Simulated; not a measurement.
# Ge2BLi4, r2SCAN: a self-consistent calculation at fixed positions

Program: an electronic-structure code (development build), plane waves with its own PAW datasets. The cell is strained, with displaced atoms. It was generated, and needn't be a real material.

## Input

Lengths are in Å, energies in eV and positions fractional. Keys for the starting density, mixing and convergence are left out.

```yaml
crystal:
  lattice:
    - [4.499598, 0.053362, 0.036069]
    - [-2.203586, 3.938559, -0.005716]
    - [-2.185013, 1.31454, 6.187246]
  atoms:
    - { symbol: Ge, position: [0.403496, 0.573998, 0.232464] }
    - { symbol: Ge, position: [0.228908, 0.702226, 0.78378] }
    - { symbol: B, position: [0.106099, 0.870955, 0.380309] }
    - { symbol: Li, position: [0.841173, 0.181454, 0.509388] }
    - { symbol: Li, position: [0.707793, 0.320529, 0.098698] }
    - { symbol: Li, position: [0.981775, 0.991343, 0.968608] }
    - { symbol: Li, position: [0.552946, 0.453956, 0.632261] }
kpoints:
  mp_grid: { grid: [5, 5, 3], shift: [0.0, 0.0, 0.0] }
magnetization:
  spin_polarized: false
scf:
  occupations: { method: fermi_dirac, width: 0.1488 }
  lower_state_search: "off"
hamiltonian:
  pseudopotentials: { kind: paw }
  xc: r2scan
basis:
  ecutwfc: 500
```

## Result

- Free energy: -9581.8671 eV per cell, -1368.8382 eV per atom (its zero depends on the PAW datasets)
- Energy extrapolated to zero smearing: -9581.7740 eV per cell
- Valence electrons: 43
- k-points at the start of the run: 38
- Spin: not polarised

Electrons near each atom are the smooth valence density's integral over a sphere (radii in Å: Ge 1.40, B 1.15, Li 1.40). The spheres may overlap, only waves up to 11 Å⁻¹ are summed, and the values aren't ionic charges.

| Atom | Electrons |
|---|---|
| Ge 1 | 12.77 |
| Ge 2 | 12.82 |
| B 3 | 2.19 |
| Li 4 | 2.59 |
| Li 5 | 2.65 |
| Li 6 | 2.67 |
| Li 7 | 2.75 |

Long-wave Fourier components of the smooth valence density, as its integral over the cell times exp(-iG·r), in electrons:

| h k l | d, Å | Re | Im |
|---|---|---|---|
| 0 0 1 | 6.200 | 2.55 | -0.76 |
| 1 0 0 | 3.880 | -5.41 | -13.6 |
| 0 1 0 | 3.873 | -11.8 | 12.5 |
| 1 -1 -1 | 3.784 | -7.56 | 14.2 |
| 0 1 1 | 3.655 | -5.75 | 7.73 |
| 1 0 -1 | 3.616 | -3.96 | -11.0 |
| 1 -1 0 | 3.590 | -4.14 | 8.73 |
| 0 0 2 | 3.100 | -14.6 | 0.24 |
| 1 0 1 | 3.037 | 4.06 | 5.55 |
| 0 1 -1 | 3.008 | 3.98 | -2.22 |
| 1 -1 -2 | 2.961 | 3.89 | -4.26 |
| 0 1 2 | 2.721 | 7.03 | -9.43 |
| 1 -1 1 | 2.698 | 4.84 | -10.6 |
| 1 0 -2 | 2.686 | 3.31 | 9.70 |

This state isn't known to be the ground state.
